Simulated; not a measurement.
# Ir, r2SCAN +U: a self-consistent calculation at fixed positions

Program: an electronic-structure code (development build), plane waves with its own PAW datasets. The system is an isolated atom, molecule or cluster in a periodic box.

## Input

Lengths are in Å, energies in eV and positions fractional. Keys for the starting density, mixing and convergence are left out.

```yaml
crystal:
  lattice:
    - [9.376736, 0.0, 0.0]
    - [0.0, 8.844845, 0.0]
    - [0.0, 0.0, 11.55141]
  atoms:
    - { symbol: Ir, position: [0.389518, 0.075296, 0.926747] }
kpoints:
  mp_grid: { grid: [1, 1, 1], shift: [0.0, 0.0, 0.0] }
magnetization:
  spin_polarized: false
scf:
  occupations: { method: fermi_dirac }
  lower_state_search: "off"
hamiltonian:
  pseudopotentials: { kind: paw }
  xc: r2scan
  hubbard:
    projectors: all-electron-ortho-atomic
    sites: [{ species: Ir, l: d, u_eff: 1.58 }]
basis:
  ecutwfc: 500
```

## Result

- Free energy: -11938.4878 eV per cell, -11938.4878 eV per atom (its zero depends on the PAW datasets)
- Energy extrapolated to zero smearing: -11938.2333 eV per cell
- Valence electrons: 17
- k-points at the start of the run: 1
- Spin: not polarised

Electrons near each atom are the smooth valence density's integral over a sphere (radii in Å: Ir 1.40). The spheres may overlap, only waves up to 11 Å⁻¹ are summed, and the values aren't ionic charges.

| Atom | Electrons |
|---|---|
| Ir 1 | 15.39 |

Eigenvalues of the Hubbard occupation matrices (for one spin):

- Ir 1 5d: 0.69 0.69 0.69 1.00 1.00

Long-wave Fourier components of the smooth valence density, as its integral over the cell times exp(-iG·r), in electrons:

| h k l | d, Å | Re | Im |
|---|---|---|---|
| 0 0 1 | 11.551 | 14.6 | 7.25 |
| 1 0 0 | 9.377 | -12.3 | -10.2 |
| 0 1 0 | 8.845 | 14.1 | -7.22 |
| 1 0 1 | 7.280 | -6.21 | -14.0 |
| 1 0 -1 | 7.280 | -14.9 | -3.56 |
| 0 1 1 | 7.023 | 15.2 | -0.20 |
| 0 1 -1 | 7.023 | 9.07 | -12.2 |
| 1 1 0 | 6.434 | -14.6 | -3.28 |
| 1 -1 0 | 6.434 | -5.87 | -13.7 |
| 0 0 2 | 5.776 | 8.79 | 11.6 |
| 1 1 1 | 5.621 | -11.2 | -9.06 |
| 1 1 -1 | 5.621 | -14.0 | 3.41 |
| 1 -1 1 | 5.621 | 0.82 | -14.4 |
| 1 -1 -1 | 5.621 | -10.9 | -9.34 |

A later search on this cell and these settings reached a state 520 meV per atom lower, so the state above isn't the ground state.
